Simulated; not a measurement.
# ClCrO3, r2SCANh: a self-consistent calculation at fixed positions

Program: an electronic-structure code (development build), plane waves with its own PAW datasets. The cell is a known structure type with other elements put in, at an estimated volume. It was generated, and needn't be a real material.

## Input

Lengths are in Å, energies in eV and positions fractional. Keys for the starting density, mixing and convergence are left out.

```yaml
crystal:
  lattice:
    - [3.69595, 0.0, 0.0]
    - [0.0, 3.69595, 0.0]
    - [0.0, 0.0, 3.69595]
  atoms:
    - { symbol: Cl, position: [0.5, 0.5, 0.5] }
    - { symbol: Cr, position: [0.0, 0.0, 0.0], spin: 3.0 }
    - { symbol: O, position: [0.5, 0.0, 0.0] }
    - { symbol: O, position: [0.0, 0.5, 0.0] }
    - { symbol: O, position: [0.0, 0.0, 0.5] }
kpoints:
  mp_grid: { grid: [5, 5, 5], shift: [0, 0, 0] }
magnetization:
  spin_polarized: true
scf:
  occupations: { method: fermi_dirac, width: 0.064 }
hamiltonian:
  pseudopotentials: { kind: paw }
  xc: r2scanh
basis:
  ecutwfc: 500
```

## Result

- Free energy: -6165.1657 eV per cell, -1233.0331 eV per atom (its zero depends on the PAW datasets)
- Energy extrapolated to zero smearing: -6165.1626 eV per cell
- Valence electrons: 39
- k-points at the start of the run: 10
- Spin: collinear
- Total spin moment of the cell: about -1.0 μB

Electrons near each atom are the smooth valence density's integral over a sphere (radii in Å: Cl 1.28, Cr 1.40, O 0.95). The spheres may overlap, only waves up to 11 Å⁻¹ are summed, and the values aren't ionic charges. The spin moments are the program's own, from other spheres that don't overlap.

| Atom | Electrons | Spin moment, μB |
|---|---|---|
| Cl 1 | 6.00 | -0.99 |
| Cr 2 | 15.23 | 1.70 |
| O 3 | 5.63 | -0.60 |
| O 4 | 5.63 | -0.60 |
| O 5 | 5.61 | -0.67 |

Long-wave Fourier components of the smooth valence density, as its integral over the cell times exp(-iG·r), in electrons:

| h k l | d, Å | Re | Im |
|---|---|---|---|
| 0 0 1 | 3.696 | 10.9 | 0.00 |
| 0 1 0 | 3.696 | 10.8 | 0.00 |
| 1 0 0 | 3.696 | 10.8 | 0.00 |
| 0 1 1 | 2.613 | 7.07 | 0.00 |
| 0 1 -1 | 2.613 | 7.07 | 0.00 |
| 1 0 1 | 2.613 | 7.07 | 0.00 |
| 1 0 -1 | 2.613 | 7.07 | 0.00 |
| 1 1 0 | 2.613 | 7.09 | 0.00 |
| 1 -1 0 | 2.613 | 7.09 | 0.00 |
| 1 1 1 | 2.134 | -4.44 | 0.00 |
| 1 1 -1 | 2.134 | -4.44 | 0.00 |
| 1 -1 1 | 2.134 | -4.44 | 0.00 |
| 1 -1 -1 | 2.134 | -4.44 | 0.00 |
| 0 0 2 | 1.848 | 15.1 | 0.00 |

This state isn't known to be the ground state. A hybrid can settle in a wrong state on a partly filled d or f shell, so these values are doubtful.
